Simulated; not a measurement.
# S2O8Zn2, a composed functional: a self-consistent calculation at fixed positions

Program: an electronic-structure code (development build), plane waves with its own PAW datasets. The cell is a slab in vacuum. It was generated, and needn't be a real material.

## Input

Lengths are in Å, energies in eV and positions fractional. Keys for the starting density, mixing and convergence are left out.

```yaml
crystal:
  lattice:
    - [5.049371, 0.0, 0.0]
    - [2.525631, 4.36743, 0.0]
    - [0.0, 0.0, 23.63088683]
  atoms:
    - { symbol: S, position: [0.161218, 0.140517, 0.40333856] }
    - { symbol: S, position: [0.505554, 0.460616, 0.57572429] }
    - { symbol: O, position: [0.99602, 0.993703, 0.37864298] }
    - { symbol: O, position: [0.333004, 0.311267, 0.55890018] }
    - { symbol: O, position: [0.471142, 0.990264, 0.37969251] }
    - { symbol: O, position: [0.818996, 0.315683, 0.55605049] }
    - { symbol: O, position: [0.97968, 0.473021, 0.38131348] }
    - { symbol: O, position: [0.329296, 0.797499, 0.55716853] }
    - { symbol: O, position: [0.176731, 0.134493, 0.46458626] }
    - { symbol: O, position: [0.468973, 0.507872, 0.64030127] }
    - { symbol: Zn, position: [0.807493, 0.792432, 0.35969873] }
    - { symbol: Zn, position: [0.139121, 0.157075, 0.5334359] }
kpoints:
  mp_grid: { grid: [4, 4, 1], shift: [0.0, 0.5, 0.0] }
magnetization:
  spin_polarized: false
scf:
  occupations: { method: fermi_dirac }
  lower_state_search: "off"
hamiltonian:
  pseudopotentials: { kind: paw }
  xc:
    exchange: { pbe: { weight: 1.0, kappa: 0.658, mu: 0.1248 } }
    correlation: lyp
efield:
  axis: 3
  dipole_correction: true
basis:
  ecutwfc: 420
```

## Result

- Free energy: -12782.1251 eV per cell, -1065.1771 eV per atom (its zero depends on the PAW datasets)
- Energy extrapolated to zero smearing: -12782.0718 eV per cell
- Valence electrons: 84
- k-points at the start of the run: 8
- Spin: not polarised

Electrons near each atom are the smooth valence density's integral over a sphere (radii in Å: S 1.32, O 0.95, Zn 1.40). The spheres may overlap, only waves up to 11 Å⁻¹ are summed, and the values aren't ionic charges.

| Atom | Electrons |
|---|---|
| S 1 | 10.00 |
| S 2 | 9.80 |
| O 3 | 6.02 |
| O 4 | 6.13 |
| O 5 | 6.21 |
| O 6 | 6.29 |
| O 7 | 6.19 |
| O 8 | 6.02 |
| O 9 | 6.12 |
| O 10 | 5.71 |
| Zn 11 | 14.68 |
| Zn 12 | 15.66 |

Long-wave Fourier components of the smooth valence density, as its integral over the cell times exp(-iG·r), in electrons:

| h k l | d, Å | Re | Im |
|---|---|---|---|
| 0 0 1 | 23.631 | -68.7 | -9.86 |
| 0 0 2 | 11.815 | 32.0 | 9.90 |
| 0 0 3 | 7.877 | 4.91 | 2.53 |
| 0 0 4 | 5.908 | -23.8 | -21.3 |
| 0 0 5 | 4.726 | 20.5 | 35.8 |
| 1 1 0 | 4.372 | -5.99 | -16.4 |
| 1 0 0 | 4.371 | 7.54 | -11.6 |
| 0 1 0 | 4.367 | 7.73 | -11.0 |
| 1 1 1 | 4.299 | 5.96 | 33.7 |
| 1 1 -1 | 4.299 | 2.16 | 0.25 |
| 1 0 1 | 4.298 | 1.26 | 0.10 |
| 1 0 -1 | 4.298 | -14.8 | 26.5 |
| 0 1 1 | 4.295 | 0.92 | 0.08 |
| 0 1 -1 | 4.295 | -15.2 | 26.3 |

This state isn't known to be the ground state.
